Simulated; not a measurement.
# I3CsGe, PBE: a self-consistent calculation at fixed positions

Program: an electronic-structure code (development build), plane waves with its own PAW datasets. The cell is strained, with displaced atoms. It was generated, and needn't be a real material.

## Input

Lengths are in Å, energies in eV and positions fractional. Keys for the starting density, mixing and convergence are left out.

```yaml
crystal:
  lattice:
    - [4.086192, 2.32721, 3.437497]
    - [-4.214195, 2.440978, 3.511138]
    - [0.034525, -4.828654, 3.515563]
  atoms:
    - { symbol: I, position: [0.504053, 0.999908, 0.549409] }
    - { symbol: I, position: [0.504058, 0.490246, 0.020799] }
    - { symbol: I, position: [0.947371, 0.534568, 0.505372] }
    - { symbol: Cs, position: [0.023244, 0.027371, 0.996837] }
    - { symbol: Ge, position: [0.523683, 0.550226, 0.558979] }
kpoints:
  mp_grid: { grid: [3, 3, 3], shift: [0.0, 0.5, 0.0] }
magnetization:
  spin_polarized: false
scf:
  occupations: { method: fermi_dirac }
  lower_state_search: "off"
hamiltonian:
  pseudopotentials: { kind: paw }
  xc: pbe
basis:
  ecutwfc: 420
```

## Result

- Free energy: -32508.3672 eV per cell, -6501.6734 eV per atom (its zero depends on the PAW datasets)
- Energy extrapolated to zero smearing: -32508.3672 eV per cell
- Valence electrons: 74
- k-points at the start of the run: 14
- Spin: not polarised

Electrons near each atom are the smooth valence density's integral over a sphere (radii in Å: I 1.40, Cs 1.40, Ge 1.40). The spheres may overlap, only waves up to 11 Å⁻¹ are summed, and the values aren't ionic charges.

| Atom | Electrons |
|---|---|
| I 1 | 15.13 |
| I 2 | 15.10 |
| I 3 | 15.18 |
| Cs 4 | 6.68 |
| Ge 5 | 12.76 |

Long-wave Fourier components of the smooth valence density, as its integral over the cell times exp(-iG·r), in electrons:

| h k l | d, Å | Re | Im |
|---|---|---|---|
| 0 1 0 | 6.003 | -19.7 | 4.99 |
| 0 0 1 | 5.970 | -19.1 | 7.69 |
| 1 0 0 | 5.822 | -21.2 | 6.34 |
| 0 1 1 | 4.257 | 0.94 | -6.23 |
| 1 0 1 | 4.228 | 1.80 | -12.1 |
| 1 1 0 | 4.210 | 1.93 | -7.20 |
| 0 1 -1 | 4.210 | 3.77 | -9.03 |
| 1 -1 0 | 4.149 | 4.90 | -5.38 |
| 1 0 -1 | 4.111 | 3.25 | -0.62 |
| 1 1 1 | 3.487 | 30.2 | 2.60 |
| 1 -1 1 | 3.427 | 25.1 | 1.62 |
| 1 1 -1 | 3.396 | 26.1 | 6.36 |
| 1 -1 -1 | 3.387 | 26.1 | 4.53 |
| 0 2 0 | 3.001 | 40.0 | -9.65 |

This state isn't known to be the ground state.
